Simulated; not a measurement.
# Tl2CdGeSe4, PBE with spin-orbit coupling: a self-consistent calculation at fixed positions

Program: an electronic-structure code (development build), plane waves with its own PAW datasets. The cell is a known structure type with other elements put in, at an estimated volume. It was generated, and needn't be a real material.

## Input

Lengths are in Å, energies in eV and positions fractional. Keys for the starting density, mixing and convergence are left out.

```yaml
crystal:
  lattice:
    - [-3.940812, 3.940812, 3.333123]
    - [3.940812, -3.940812, 3.333123]
    - [3.940812, 3.940812, -3.333123]
  atoms:
    - { symbol: Tl, position: [0.5, 0.0, 0.5] }
    - { symbol: Tl, position: [0.0, 0.5, 0.5] }
    - { symbol: Cd, position: [0.5, 0.5, 0.0] }
    - { symbol: Ge, position: [0.0, 0.0, 0.0] }
    - { symbol: Se, position: [0.40113, 0.40113, 0.35148] }
    - { symbol: Se, position: [0.59887, 0.95035, 0.0] }
    - { symbol: Se, position: [0.04965, 0.04965, 0.64852] }
    - { symbol: Se, position: [0.95035, 0.59887, 0.0] }
kpoints:
  mp_grid: { grid: [4, 4, 3], shift: [0.0, 0.0, 0.5] }
magnetization:
  noncollinear: true
  spin_orbit: true
scf:
  occupations: { method: fermi_dirac, width: 0.0306 }
hamiltonian:
  pseudopotentials: { kind: paw_fr }
  xc: pbe
basis:
  ecutwfc: 420
```

## Result

- Free energy: -57392.1006 eV per cell, -7174.0126 eV per atom (its zero depends on the PAW datasets)
- Energy extrapolated to zero smearing: -57392.1002 eV per cell
- Valence electrons: 124
- k-points at the start of the run: 17
- Spin: spinor wavefunctions, with every site's spin moment under 0.01 μB

Electrons near each atom are the smooth valence density's integral over a sphere (radii in Å: Tl 1.40, Cd 1.40, Ge 1.40, Se 1.40). The spheres may overlap, only waves up to 11 Å⁻¹ are summed, and the values aren't ionic charges.

| Atom | Electrons |
|---|---|
| Tl 1 | 11.17 |
| Tl 2 | 11.17 |
| Cd 3 | 18.72 |
| Ge 4 | 12.90 |
| Se 5 | 14.97 |
| Se 6 | 14.97 |
| Se 7 | 14.97 |
| Se 8 | 14.97 |

Long-wave Fourier components of the smooth valence density, as its integral over the cell times exp(-iG·r), in electrons:

| h k l | d, Å | Re | Im |
|---|---|---|---|
| 0 0 1 | 5.573 | 20.1 | 0.00 |
| 1 -1 0 | 5.573 | 20.1 | 0.00 |
| 0 1 0 | 5.090 | -1.37 | 0.00 |
| 0 1 -1 | 5.090 | -1.37 | 0.00 |
| 1 0 0 | 5.090 | -1.37 | 0.00 |
| 1 0 -1 | 5.090 | -1.37 | 0.00 |
| 1 -1 1 | 3.941 | 14.0 | 0.00 |
| 1 -1 -1 | 3.941 | 14.0 | 0.00 |
| 1 1 -1 | 3.333 | -4.59 | 0.00 |
| 0 1 1 | 3.116 | -5.85 | 31.7 |
| 0 1 -2 | 3.116 | -5.85 | 31.7 |
| 1 0 1 | 3.116 | -5.85 | 31.7 |
| 1 0 -2 | 3.116 | -5.85 | 31.7 |
| 1 -2 0 | 3.116 | -5.85 | 31.7 |

This state isn't known to be the ground state.
